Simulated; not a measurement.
# OH2, PBE: a self-consistent calculation at fixed positions

Program: an electronic-structure code (development build), plane waves with its own PAW datasets. The system is an isolated atom, molecule or cluster in a periodic box.

## Input

Lengths are in Å, energies in eV and positions fractional. Keys for the starting density, mixing and convergence are left out.

```yaml
crystal:
  lattice:
    - [11.159457, 0.0, 0.0]
    - [0.0, 11.870006, 0.0]
    - [0.0, 0.0, 11.168954]
  atoms:
    - { symbol: O, position: [0.469512287, 0.489920254, 0.505728647] }
    - { symbol: H, position: [0.530487713, 0.441406862, 0.530886938] }
    - { symbol: H, position: [0.49318121, 0.558593138, 0.469113062] }
kpoints:
  mp_grid: { grid: [1, 1, 1], shift: [0.0, 0.0, 0.0] }
magnetization:
  spin_polarized: false
scf:
  occupations: { method: fermi_dirac }
  lower_state_search: "off"
hamiltonian:
  pseudopotentials: { kind: paw }
  xc: pbe
total_charge: 1
basis:
  ecutwfc: 420
```

## Result

- Free energy: -587.3367 eV per cell, -195.7789 eV per atom (its zero depends on the PAW datasets)
- Energy extrapolated to zero smearing: -587.2652 eV per cell
- Valence electrons: 7
- k-points at the start of the run: 1
- Spin: not polarised

Electrons near each atom are the smooth valence density's integral over a sphere (radii in Å: O 0.95, H 0.66). The spheres may overlap, only waves up to 11 Å⁻¹ are summed, and the values aren't ionic charges.

| Atom | Electrons |
|---|---|
| O 1 | 5.65 |
| H 2 | 1.08 |
| H 3 | 1.04 |

Long-wave Fourier components of the smooth valence density, as its integral over the cell times exp(-iG·r), in electrons:

| h k l | d, Å | Re | Im |
|---|---|---|---|
| 0 1 0 | 11.870 | -6.78 | -0.37 |
| 0 0 1 | 11.169 | -6.82 | 0.21 |
| 1 0 0 | 11.159 | -6.71 | -1.03 |
| 0 1 1 | 8.134 | 6.70 | 0.16 |
| 0 1 -1 | 8.134 | 6.53 | 0.56 |
| 1 1 0 | 8.130 | 6.47 | 1.36 |
| 1 -1 0 | 8.130 | 6.54 | 0.66 |
| 1 0 1 | 7.894 | 6.56 | 0.81 |
| 1 0 -1 | 7.894 | 6.52 | 1.21 |
| 1 1 1 | 6.573 | -6.41 | -1.14 |
| 1 1 -1 | 6.573 | -6.21 | -1.52 |
| 1 -1 1 | 6.573 | -6.32 | -0.45 |
| 1 -1 -1 | 6.573 | -6.44 | -0.84 |
| 0 2 0 | 5.935 | 6.18 | 0.69 |

This state isn't known to be the ground state.
